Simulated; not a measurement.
# F2Ba2O2Pd, PBE: a self-consistent calculation at fixed positions

Program: an electronic-structure code (development build), plane waves with its own PAW datasets. The cell is strained, with displaced atoms. It was generated, and needn't be a real material.

## Input

Lengths are in Å, energies in eV and positions fractional. Keys for the starting density, mixing and convergence are left out.

```yaml
crystal:
  lattice:
    - [0.002202, 4.016173, 0.018263]
    - [4.041972, 0.002202, -0.007189]
    - [2.034282, 1.978204, -6.838457]
  atoms:
    - { symbol: F, position: [0.758002, 0.285343, 0.489958] }
    - { symbol: F, position: [0.285392, 0.792881, 0.465384] }
    - { symbol: Ba, position: [0.391557, 0.411932, 0.261994] }
    - { symbol: Ba, position: [0.606522, 0.61344, 0.761133] }
    - { symbol: O, position: [0.551626, 0.979663, 0.993778] }
    - { symbol: O, position: [0.059921, 0.488009, 0.996694] }
    - { symbol: Pd, position: [0.001959, 0.073668, 0.982435] }
kpoints:
  mp_grid: { grid: [5, 5, 3], shift: [0.0, 0.5, 0.0] }
magnetization:
  spin_polarized: false
scf:
  occupations: { method: fermi_dirac }
  lower_state_search: "off"
hamiltonian:
  pseudopotentials: { kind: paw }
  xc: pbe
basis:
  ecutwfc: 420
```

## Result

- Free energy: -21628.1269 eV per cell, -3089.7324 eV per atom (its zero depends on the PAW datasets)
- Energy extrapolated to zero smearing: -21628.1235 eV per cell
- Valence electrons: 64
- k-points at the start of the run: 38
- Spin: not polarised

Electrons near each atom are the smooth valence density's integral over a sphere (radii in Å: F 0.96, Ba 1.40, O 0.95, Pd 1.40). The spheres may overlap, only waves up to 11 Å⁻¹ are summed, and the values aren't ionic charges.

| Atom | Electrons |
|---|---|
| F 1 | 6.72 |
| F 2 | 6.72 |
| Ba 3 | 7.52 |
| Ba 4 | 7.53 |
| O 5 | 5.76 |
| O 6 | 5.86 |
| Pd 7 | 18.21 |

Long-wave Fourier components of the smooth valence density, as the integral over the cell of the density times exp(-iG·r), in electrons:

| h k l | d, Å | Re | Im |
|---|---|---|---|
| 0 0 1 | 6.844 | 14.2 | 0.23 |
| 0 1 1 | 3.880 | 7.38 | -3.47 |
| 0 1 0 | 3.873 | 4.18 | -5.23 |
| 1 0 0 | 3.863 | 4.44 | -0.32 |
| 1 0 1 | 3.844 | 7.10 | 1.41 |
| 0 0 2 | 3.422 | 24.6 | 7.85 |
| 0 1 2 | 3.031 | 15.4 | -3.65 |
| 1 0 -1 | 3.028 | 17.6 | -1.79 |
| 0 1 -1 | 3.020 | 12.8 | -5.78 |
| 1 0 2 | 3.001 | 17.3 | 1.39 |
| 1 1 1 | 2.850 | -2.52 | -0.41 |
| 1 -1 0 | 2.847 | -2.26 | 8.04 |
| 1 -1 -1 | 2.637 | 12.4 | 6.97 |
| 1 1 0 | 2.635 | 12.1 | -6.66 |

This state isn't known to be the ground state.
